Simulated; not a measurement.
# Li4Tl2Mg2, r2SCAN: a self-consistent calculation at fixed positions

Program: an electronic-structure code (development build), plane waves with its own PAW datasets. The cell is a known structure type with other elements put in, at an estimated volume, with no exact symmetry. It was generated, and needn't be a real material.

## Input

Lengths are in Å, energies in eV and positions fractional. Keys for the starting density, mixing and convergence are left out.

```yaml
crystal:
  lattice:
    - [-3.45405357, 7.0582281, 3.31632902]
    - [3.49013687, -0.06545217, 3.48331868]
    - [3.40816251, 3.49790793, 0.01652219]
  atoms:
    - { symbol: Li, position: [0.121255, 0.380049, 0.252727] }
    - { symbol: Li, position: [0.615814, 0.86123, 0.248989] }
    - { symbol: Li, position: [0.390646, 0.152112, 0.724502] }
    - { symbol: Li, position: [0.876004, 0.611395, 0.755137] }
    - { symbol: Tl, position: [0.236079, 0.751251, 0.51624] }
    - { symbol: Tl, position: [0.742868, 0.241695, 0.506826] }
    - { symbol: Mg, position: [0.004044, 0.02838, 0.973967] }
    - { symbol: Mg, position: [0.493409, 0.488994, 0.019581] }
kpoints:
  mp_grid: { grid: [3, 4, 5], shift: [0.0, 0.0, 0.5] }
magnetization:
  spin_polarized: false
scf:
  occupations: { method: fermi_dirac, width: 0.0158 }
  lower_state_search: "off"
hamiltonian:
  pseudopotentials: { kind: paw }
  xc: r2scan
basis:
  ecutwfc: 500
```

## Result

- Free energy: -27591.9880 eV per cell, -3448.9985 eV per atom (its zero depends on the PAW datasets)
- Energy extrapolated to zero smearing: -27591.9853 eV per cell
- Valence electrons: 58
- k-points at the start of the run: 31
- Spin: not polarised

Electrons near each atom are the smooth valence density's integral over a sphere (radii in Å: Li 1.40, Tl 1.40, Mg 1.40). The spheres may overlap, only waves up to 11 Å⁻¹ are summed, and the values aren't ionic charges.

| Atom | Electrons |
|---|---|
| Li 1 | 2.62 |
| Li 2 | 2.60 |
| Li 3 | 2.63 |
| Li 4 | 2.62 |
| Tl 5 | 11.32 |
| Tl 6 | 11.32 |
| Mg 7 | 8.75 |
| Mg 8 | 8.76 |

Long-wave Fourier components of the smooth valence density, as its integral over the cell times exp(-iG·r), in electrons:

| h k l | d, Å | Re | Im |
|---|---|---|---|
| 1 0 0 | 7.924 | 0.27 | -0.47 |
| 1 0 1 | 4.224 | 0.16 | 2.02 |
| 0 1 0 | 4.211 | -0.17 | -2.19 |
| 0 1 1 | 4.162 | -0.77 | 0.49 |
| 1 -1 0 | 4.093 | -2.42 | 0.21 |
| 1 1 1 | 3.992 | -2.49 | -0.71 |
| 0 0 1 | 3.964 | -2.44 | 1.58 |
| 2 0 0 | 3.962 | -1.07 | -2.11 |
| 2 0 1 | 3.529 | 23.2 | 1.38 |
| 1 -1 -1 | 3.439 | 22.6 | 2.70 |
| 1 1 0 | 3.432 | 22.6 | 0.81 |
| 2 -1 0 | 3.246 | -1.33 | 0.68 |
| 2 1 1 | 3.169 | 0.90 | -0.60 |
| 1 0 -1 | 3.115 | -0.33 | -2.30 |

This state isn't known to be the ground state.
